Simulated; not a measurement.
# Ge4Y2Cd4, PBE0: a self-consistent calculation at fixed positions

Program: an electronic-structure code (development build), plane waves with its own PAW datasets. The cell is a known structure type with other elements put in, then strained and with its atoms displaced. It was generated, and needn't be a real material.

## Input

Lengths are in Å, energies in eV and positions fractional. Keys for the starting density, mixing and convergence are left out.

```yaml
crystal:
  lattice:
    - [4.57763, 0.014771, -0.064495]
    - [0.014771, 4.562212, 0.004848]
    - [-0.159151, 0.011964, 11.222755]
  atoms:
    - { symbol: Ge, position: [0.206755, 0.284387, 0.365078] }
    - { symbol: Ge, position: [0.790118, 0.768608, 0.644707] }
    - { symbol: "Y", position: [0.266229, 0.211644, 0.755846] }
    - { symbol: "Y", position: [0.748564, 0.734151, 0.238235] }
    - { symbol: Cd, position: [0.21203, 0.226196, 0.099792] }
    - { symbol: Cd, position: [0.814974, 0.684204, 0.903483] }
    - { symbol: Ge, position: [0.753309, 0.292069, 0.98472] }
    - { symbol: Ge, position: [0.211904, 0.726141, 0.982754] }
    - { symbol: Cd, position: [0.740627, 0.21781, 0.492597] }
    - { symbol: Cd, position: [0.265888, 0.758483, 0.468042] }
kpoints:
  mp_grid: { grid: [3, 3, 1], shift: [0, 0, 0] }
magnetization:
  spin_polarized: false
scf:
  occupations: { method: fermi_dirac }
hamiltonian:
  pseudopotentials: { kind: paw }
  xc: pbe0
basis:
  ecutwfc: 420
```

## Result

The hybrid ran on the mesh above. Its free energy and density were then corrected to a 4×4×2 mesh, by adding the change that a PBE run showed between the two meshes.

- Free energy: -57909.9933 eV per cell, -5790.9993 eV per atom (its zero depends on the PAW datasets)
- Valence electrons: 158
- k-points at the start of the run: 5
- Spin: not polarised

Electrons near each atom are the smooth valence density's integral over a sphere (radii in Å: Ge 1.40, Y 1.40, Cd 1.40). The spheres may overlap, only waves up to 11 Å⁻¹ are summed, and the values aren't ionic charges.

| Atom | Electrons |
|---|---|
| Ge 1 | 13.00 |
| Ge 2 | 12.80 |
| Y 3 | 8.61 |
| Y 4 | 8.60 |
| Cd 5 | 18.96 |
| Cd 6 | 19.66 |
| Ge 7 | 13.56 |
| Ge 8 | 13.60 |
| Cd 9 | 18.80 |
| Cd 10 | 18.85 |

Long-wave Fourier components of the smooth valence density, as its integral over the cell times exp(-iG·r), in electrons:

| h k l | d, Å | Re | Im |
|---|---|---|---|
| 0 0 1 | 11.219 | 4.08 | -1.74 |
| 0 0 2 | 5.610 | 48.3 | 12.9 |
| 1 0 0 | 4.576 | 16.1 | -0.45 |
| 0 1 0 | 4.562 | -4.87 | -0.28 |
| 1 0 -1 | 4.280 | 32.9 | -1.24 |
| 0 1 1 | 4.229 | -30.2 | -0.48 |
| 0 1 -1 | 4.223 | 7.68 | 0.65 |
| 1 0 1 | 4.196 | -13.0 | 1.50 |
| 0 0 3 | 3.740 | 1.40 | -5.91 |
| 1 0 -2 | 3.596 | 3.70 | -1.76 |
| 0 1 2 | 3.543 | -12.4 | -13.1 |
| 0 1 -2 | 3.535 | 6.76 | 9.41 |
| 1 0 2 | 3.498 | 2.76 | 2.90 |
| 1 1 0 | 3.241 | -11.0 | -1.27 |

This state isn't known to be the ground state.
